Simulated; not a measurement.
# Ce2Si2Os2, PBE: a self-consistent calculation at fixed positions

Program: an electronic-structure code (development build), plane waves with its own PAW datasets. The cell is strained, with displaced atoms. It was generated, and needn't be a real material.

## Input

Lengths are in Å, energies in eV and positions fractional. Keys for the starting density, mixing and convergence are left out.

```yaml
crystal:
  lattice:
    - [4.201206, 0.037121, 0.033715]
    - [0.037121, 4.123743, 0.061272]
    - [0.056284, 0.102287, 6.921444]
  atoms:
    - { symbol: Ce, position: [0.229155, 0.225436, 0.696549] }
    - { symbol: Ce, position: [0.783582, 0.728567, 0.332254] }
    - { symbol: Si, position: [0.295383, 0.241738, 0.163468] }
    - { symbol: Si, position: [0.759289, 0.761158, 0.792463] }
    - { symbol: Os, position: [0.778795, 0.217173, 0.992996] }
    - { symbol: Os, position: [0.25923, 0.765635, 0.99044] }
kpoints:
  mp_grid: { grid: [4, 5, 3], shift: [0.0, 0.5, 0.5] }
magnetization:
  spin_polarized: false
scf:
  occupations: { method: fermi_dirac }
  lower_state_search: "off"
hamiltonian:
  pseudopotentials: { kind: paw }
  xc: pbe
basis:
  ecutwfc: 420
```

## Result

- Free energy: -37194.9092 eV per cell, -6199.1515 eV per atom (its zero depends on the PAW datasets)
- Energy extrapolated to zero smearing: -37194.7265 eV per cell
- Valence electrons: 64
- k-points at the start of the run: 31
- Spin: not polarised

Electrons near each atom are the smooth valence density's integral over a sphere (radii in Å: Ce 1.40, Si 1.40, Os 1.40). The spheres may overlap, only waves up to 11 Å⁻¹ are summed, and the values aren't ionic charges.

| Atom | Electrons |
|---|---|
| Ce 1 | 9.57 |
| Ce 2 | 9.36 |
| Si 3 | 4.04 |
| Si 4 | 3.87 |
| Os 5 | 15.22 |
| Os 6 | 15.21 |

Long-wave Fourier components of the smooth valence density, as its integral over the cell times exp(-iG·r), in electrons:

| h k l | d, Å | Re | Im |
|---|---|---|---|
| 0 0 1 | 6.918 | 23.0 | 2.59 |
| 1 0 0 | 4.200 | 3.41 | -0.22 |
| 0 1 0 | 4.122 | 4.02 | 0.18 |
| 1 0 1 | 3.616 | 8.16 | -1.27 |
| 0 1 1 | 3.588 | 10.9 | 0.54 |
| 1 0 -1 | 3.566 | -7.59 | -1.69 |
| 0 1 -1 | 3.496 | -3.94 | -2.94 |
| 0 0 2 | 3.459 | 10.9 | 2.90 |
| 1 1 0 | 2.968 | 7.10 | -1.68 |
| 1 -1 0 | 2.917 | -6.67 | 1.09 |
| 1 1 1 | 2.760 | 20.5 | -0.15 |
| 1 -1 -1 | 2.697 | -16.5 | 3.47 |
| 1 1 -1 | 2.696 | 17.1 | -1.37 |
| 1 0 2 | 2.691 | -5.80 | 1.26 |

This state isn't known to be the ground state.
